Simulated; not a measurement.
# Si4Mg2Gd4, PBE: a self-consistent calculation at fixed positions

Program: an electronic-structure code (development build), plane waves with its own PAW datasets. The cell is a known structure type with other elements put in, then strained and with its atoms displaced. It was generated, and needn't be a real material.

## Input

Lengths are in Å, energies in eV and positions fractional. Keys for the starting density, mixing and convergence are left out.

```yaml
crystal:
  lattice:
    - [7.522001, -0.085971, 0.144227]
    - [-0.085971, 7.317766, 0.128407]
    - [0.084716, 0.075424, 4.262518]
  atoms:
    - { symbol: Si, position: [0.087467, 0.655321, 0.541928] }
    - { symbol: Si, position: [0.398271, 0.115525, 0.542215] }
    - { symbol: Si, position: [0.877297, 0.445739, 0.506141] }
    - { symbol: Si, position: [0.619477, 0.884394, 0.543769] }
    - { symbol: Mg, position: [0.981465, 0.974669, 0.477813] }
    - { symbol: Mg, position: [0.513391, 0.489948, 0.460474] }
    - { symbol: Gd, position: [0.179866, 0.304666, 0.998675] }
    - { symbol: Gd, position: [0.714552, 0.18055, 0.974856] }
    - { symbol: Gd, position: [0.855245, 0.685767, 0.93529] }
    - { symbol: Gd, position: [0.354368, 0.869914, 0.02136] }
kpoints:
  mp_grid: { grid: [3, 3, 4], shift: [0.0, 0.5, 0.0] }
magnetization:
  spin_polarized: false
scf:
  occupations: { method: fermi_dirac }
  lower_state_search: "off"
hamiltonian:
  pseudopotentials: { kind: paw }
  xc: pbe
basis:
  ecutwfc: 420
```

## Result

- Free energy: -43695.0935 eV per cell, -4369.5093 eV per atom (its zero depends on the PAW datasets)
- Energy extrapolated to zero smearing: -43693.4357 eV per cell
- Valence electrons: 108
- k-points at the start of the run: 19
- Spin: not polarised

Electrons near each atom are the smooth valence density's integral over a sphere (radii in Å: Si 1.40, Mg 1.40, Gd 1.40). The spheres may overlap, only waves up to 11 Å⁻¹ are summed, and the values aren't ionic charges.

| Atom | Electrons |
|---|---|
| Si 1 | 3.65 |
| Si 2 | 3.43 |
| Si 3 | 3.56 |
| Si 4 | 3.39 |
| Mg 5 | 9.05 |
| Mg 6 | 8.85 |
| Gd 7 | 15.80 |
| Gd 8 | 15.84 |
| Gd 9 | 16.14 |
| Gd 10 | 15.93 |

Long-wave Fourier components of the smooth valence density, as its integral over the cell times exp(-iG·r), in electrons:

| h k l | d, Å | Re | Im |
|---|---|---|---|
| 1 0 0 | 7.516 | 3.53 | 3.86 |
| 0 1 0 | 7.313 | 5.98 | -0.62 |
| 1 -1 0 | 5.306 | -0.08 | -4.82 |
| 1 1 0 | 5.179 | -4.61 | -0.41 |
| 0 0 1 | 4.258 | 27.6 | 4.58 |
| 1 0 1 | 3.769 | -4.86 | 2.17 |
| 2 0 0 | 3.758 | -8.40 | 9.88 |
| 0 1 1 | 3.739 | 3.10 | -5.97 |
| 0 2 0 | 3.656 | -10.3 | 4.58 |
| 1 0 -1 | 3.643 | 8.28 | -6.18 |
| 0 1 -1 | 3.624 | 6.62 | -3.80 |
| 1 1 1 | 3.378 | -25.6 | -11.9 |
| 2 -1 0 | 3.376 | 25.0 | -6.32 |
| 1 -1 1 | 3.324 | -17.3 | 1.37 |

This state isn't known to be the ground state.
